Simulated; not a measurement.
# Hg2I4, BLYP: a self-consistent calculation at fixed positions

Program: an electronic-structure code (development build), plane waves with its own PAW datasets. The cell is strained, with displaced atoms. It was generated, and needn't be a real material.

## Input

Lengths are in Å, energies in eV and positions fractional. Keys for the starting density, mixing and convergence are left out.

```yaml
crystal:
  lattice:
    - [2.376924, 3.64752, -0.018454]
    - [2.342795, -3.625713, 0.004704]
    - [0.040503, 0.043586, -13.687958]
  atoms:
    - { symbol: Hg, position: [0.701474, 0.365167, 0.008988] }
    - { symbol: Hg, position: [0.338595, 0.652234, 0.504349] }
    - { symbol: I, position: [0.918302, 0.07866, 0.131148] }
    - { symbol: I, position: [0.077661, 0.917393, 0.631859] }
    - { symbol: I, position: [0.365937, 0.590134, 0.868499] }
    - { symbol: I, position: [0.581523, 0.377004, 0.372018] }
kpoints:
  mp_grid: { grid: [5, 5, 2], shift: [0.5, 0.5, 0.0] }
magnetization:
  spin_polarized: false
scf:
  occupations: { method: cold, width: 0.0917 }
  lower_state_search: "off"
hamiltonian:
  pseudopotentials: { kind: paw }
  xc: blyp
basis:
  ecutwfc: 420
```

## Result

- Free energy: -57805.6105 eV per cell, -9634.2684 eV per atom (its zero depends on the PAW datasets)
- Energy extrapolated to zero smearing: -57805.6105 eV per cell
- Valence electrons: 108
- k-points at the start of the run: 26
- Spin: not polarised

Electrons near each atom are the smooth valence density's integral over a sphere (radii in Å: Hg 1.40, I 1.40). The spheres may overlap, only waves up to 11 Å⁻¹ are summed, and the values aren't ionic charges.

| Atom | Electrons |
|---|---|
| Hg 1 | 18.58 |
| Hg 2 | 18.60 |
| I 3 | 15.16 |
| I 4 | 15.12 |
| I 5 | 15.05 |
| I 6 | 15.11 |

Long-wave Fourier components of the smooth valence density, as the integral over the cell of the density times exp(-iG·r), in electrons:

| h k l | d, Å | Re | Im |
|---|---|---|---|
| 0 0 1 | 13.688 | -0.23 | -0.25 |
| 0 0 2 | 6.844 | 31.5 | -2.91 |
| 0 0 3 | 4.562 | -0.63 | -2.19 |
| 1 0 0 | 3.976 | -9.82 | -1.35 |
| 0 1 0 | 3.942 | -16.2 | -0.73 |
| 1 0 1 | 3.827 | 25.6 | 25.9 |
| 1 0 -1 | 3.809 | -15.4 | 22.2 |
| 0 1 1 | 3.790 | -22.2 | -21.6 |
| 0 1 -1 | 3.787 | 18.3 | -19.6 |
| 1 -1 0 | 3.636 | 4.83 | 1.25 |
| 1 -1 1 | 3.520 | -5.69 | 2.95 |
| 1 -1 -1 | 3.509 | 0.20 | 4.32 |
| 1 0 2 | 3.450 | -7.96 | -34.2 |
| 1 0 -2 | 3.425 | -15.8 | 37.8 |

This state isn't known to be the ground state.
